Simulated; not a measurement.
# Li2SrP8Hf, PBE: a self-consistent calculation at fixed positions

Program: an electronic-structure code (development build), plane waves with its own PAW datasets. The cell is a known structure type with other elements put in, at an estimated volume. It was generated, and needn't be a real material.

## Input

Lengths are in Å, energies in eV and positions fractional. Keys for the starting density, mixing and convergence are left out.

```yaml
crystal:
  lattice:
    - [0.0, 5.750651, 0.0]
    - [5.750651, 0.0, 0.0]
    - [2.875326, 2.875326, -5.926449]
  atoms:
    - { symbol: Li, position: [0.5, 0.5, 0.0] }
    - { symbol: Sr, position: [0.0, 0.0, 0.0] }
    - { symbol: P, position: [0.557, 0.6979, 0.1796] }
    - { symbol: P, position: [0.3021, 0.7366, 0.8204] }
    - { symbol: P, position: [0.2634, 0.1225, 0.1796] }
    - { symbol: P, position: [0.8775, 0.443, 0.8204] }
    - { symbol: P, position: [0.0072, 0.609, 0.3592] }
    - { symbol: P, position: [0.391, 0.3664, 0.6408] }
    - { symbol: P, position: [0.6336, 0.0318, 0.3592] }
    - { symbol: P, position: [0.9682, 0.9928, 0.6408] }
    - { symbol: Hf, position: [0.25, 0.75, 0.5] }
    - { symbol: Li, position: [0.75, 0.25, 0.5] }
kpoints:
  mp_grid: { grid: [4, 4, 3], shift: [0.5, 0.5, 0.5] }
magnetization:
  spin_polarized: false
scf:
  occupations: { method: fermi_dirac, width: 0.0602 }
  lower_state_search: "off"
hamiltonian:
  pseudopotentials: { kind: paw }
  xc: pbe
basis:
  ecutwfc: 420
```

## Result

- Free energy: -25711.0809 eV per cell, -2142.5901 eV per atom (its zero depends on the PAW datasets)
- Energy extrapolated to zero smearing: -25711.0364 eV per cell
- Valence electrons: 82
- k-points at the start of the run: 24
- Spin: not polarised

Electrons near each atom are the smooth valence density's integral over a sphere (radii in Å: Li 1.40, Sr 1.40, P 1.39, Hf 1.40). The spheres may overlap, only waves up to 11 Å⁻¹ are summed, and the values aren't ionic charges.

| Atom | Electrons |
|---|---|
| Li 1 | 3.92 |
| Sr 2 | 8.68 |
| P 3 | 4.47 |
| P 4 | 4.47 |
| P 5 | 4.47 |
| P 6 | 4.47 |
| P 7 | 4.52 |
| P 8 | 4.52 |
| P 9 | 4.52 |
| P 10 | 4.52 |
| Hf 11 | 25.27 |
| Li 12 | 3.91 |

Long-wave Fourier components of the smooth valence density, as its integral over the cell times exp(-iG·r), in electrons:

| h k l | d, Å | Re | Im |
|---|---|---|---|
| 0 0 1 | 5.926 | -18.4 | 0.00 |
| 0 1 0 | 5.174 | 4.65 | 22.1 |
| 1 0 0 | 5.174 | 4.65 | -22.1 |
| 0 1 1 | 5.174 | 4.65 | -22.1 |
| 1 0 1 | 5.174 | 4.65 | 22.1 |
| 1 1 1 | 4.066 | -14.8 | 0.00 |
| 1 -1 0 | 4.066 | -14.8 | 0.00 |
| 1 1 0 | 3.353 | 27.2 | -0.05 |
| 1 1 2 | 3.353 | 27.2 | 0.05 |
| 1 -1 1 | 3.353 | 27.2 | -0.05 |
| 1 -1 -1 | 3.353 | 27.2 | 0.06 |
| 0 1 2 | 3.256 | 0.76 | 12.9 |
| 0 1 -1 | 3.256 | 0.76 | -12.9 |
| 1 0 2 | 3.256 | 0.76 | -12.9 |

This state isn't known to be the ground state.
